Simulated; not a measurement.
# H7Cl2N4Zn, r2SCAN: a self-consistent calculation at fixed positions

Program: an electronic-structure code (development build), plane waves with its own PAW datasets. The cell is a crystal's, with a point defect. It was generated, and needn't be a real material.

## Input

Lengths are in Å, energies in eV and positions fractional. Keys for the starting density, mixing and convergence are left out.

```yaml
crystal:
  lattice:
    - [4.422973, 3.793104, 0.076705]
    - [4.379268, -3.743495, -0.183175]
    - [1.129812, -0.124468, -4.017156]
  atoms:
    - { symbol: H, position: [0.019144, 0.681595, 0.51483] }
    - { symbol: H, position: [0.654188, 0.989054, 0.525883] }
    - { symbol: H, position: [0.003755, 0.327443, 0.467437] }
    - { symbol: Cl, position: [0.281129, 0.287498, 0.989408] }
    - { symbol: Cl, position: [0.698773, 0.731478, 2.9e-05] }
    - { symbol: "N", position: [0.244018, 0.851583, 0.600472] }
    - { symbol: "N", position: [0.158691, 0.778511, 0.390128] }
    - { symbol: "N", position: [0.768561, 0.150588, 0.368737] }
    - { symbol: "N", position: [0.836066, 0.257047, 0.620637] }
    - { symbol: H, position: [0.391582, 0.745038, 0.664858] }
    - { symbol: H, position: [0.235037, 0.615429, 0.327247] }
    - { symbol: H, position: [0.606588, 0.262012, 0.322442] }
    - { symbol: H, position: [0.74294, 0.37179, 0.686034] }
    - { symbol: Zn, position: [0.007213, 0.9924, 0.000667] }
kpoints:
  mp_grid: { grid: [3, 3, 5], shift: [0.5, 0.0, 0.5] }
magnetization:
  spin_polarized: false
scf:
  occupations: { method: fermi_dirac }
  lower_state_search: "off"
hamiltonian:
  pseudopotentials: { kind: paw }
  xc: r2scan
basis:
  ecutwfc: 500
```

## Result

- Free energy: -7144.8830 eV per cell, -510.3488 eV per atom (its zero depends on the PAW datasets)
- Energy extrapolated to zero smearing: -7144.8511 eV per cell
- Valence electrons: 53
- k-points at the start of the run: 23
- Spin: not polarised

Electrons near each atom are the smooth valence density's integral over a sphere (radii in Å: H 0.66, Cl 1.28, N 1.02, Zn 1.40). The spheres may overlap, only waves up to 11 Å⁻¹ are summed, and the values aren't ionic charges.

| Atom | Electrons |
|---|---|
| H 1 | 0.91 |
| H 2 | 0.69 |
| H 3 | 0.77 |
| Cl 4 | 6.24 |
| Cl 5 | 6.25 |
| N 6 | 5.54 |
| N 7 | 5.82 |
| N 8 | 5.25 |
| N 9 | 5.53 |
| H 10 | 0.97 |
| H 11 | 0.90 |
| H 12 | 0.87 |
| H 13 | 1.32 |
| Zn 14 | 11.43 |

Long-wave Fourier components of the smooth valence density, as its integral over the cell times exp(-iG·r), in electrons:

| h k l | d, Å | Re | Im |
|---|---|---|---|
| 1 0 0 | 5.701 | 12.9 | -0.01 |
| 0 1 0 | 5.536 | 13.2 | 0.43 |
| 1 1 0 | 4.221 | 15.5 | -0.37 |
| 0 0 1 | 3.996 | 4.26 | 0.00 |
| 1 -1 0 | 3.762 | 3.58 | 0.22 |
| 0 1 1 | 3.677 | 5.00 | -0.81 |
| 1 0 1 | 3.512 | 3.67 | -0.76 |
| 1 1 1 | 3.427 | -1.65 | -0.52 |
| 1 0 -1 | 3.076 | 2.69 | 0.13 |
| 0 1 -1 | 2.930 | 3.50 | 0.59 |
| 2 0 0 | 2.851 | -6.69 | -1.74 |
| 1 -1 -1 | 2.836 | 23.0 | 0.35 |
| 0 2 0 | 2.768 | -6.84 | 2.97 |
| 2 1 0 | 2.662 | 13.4 | -0.50 |

This state isn't known to be the ground state.
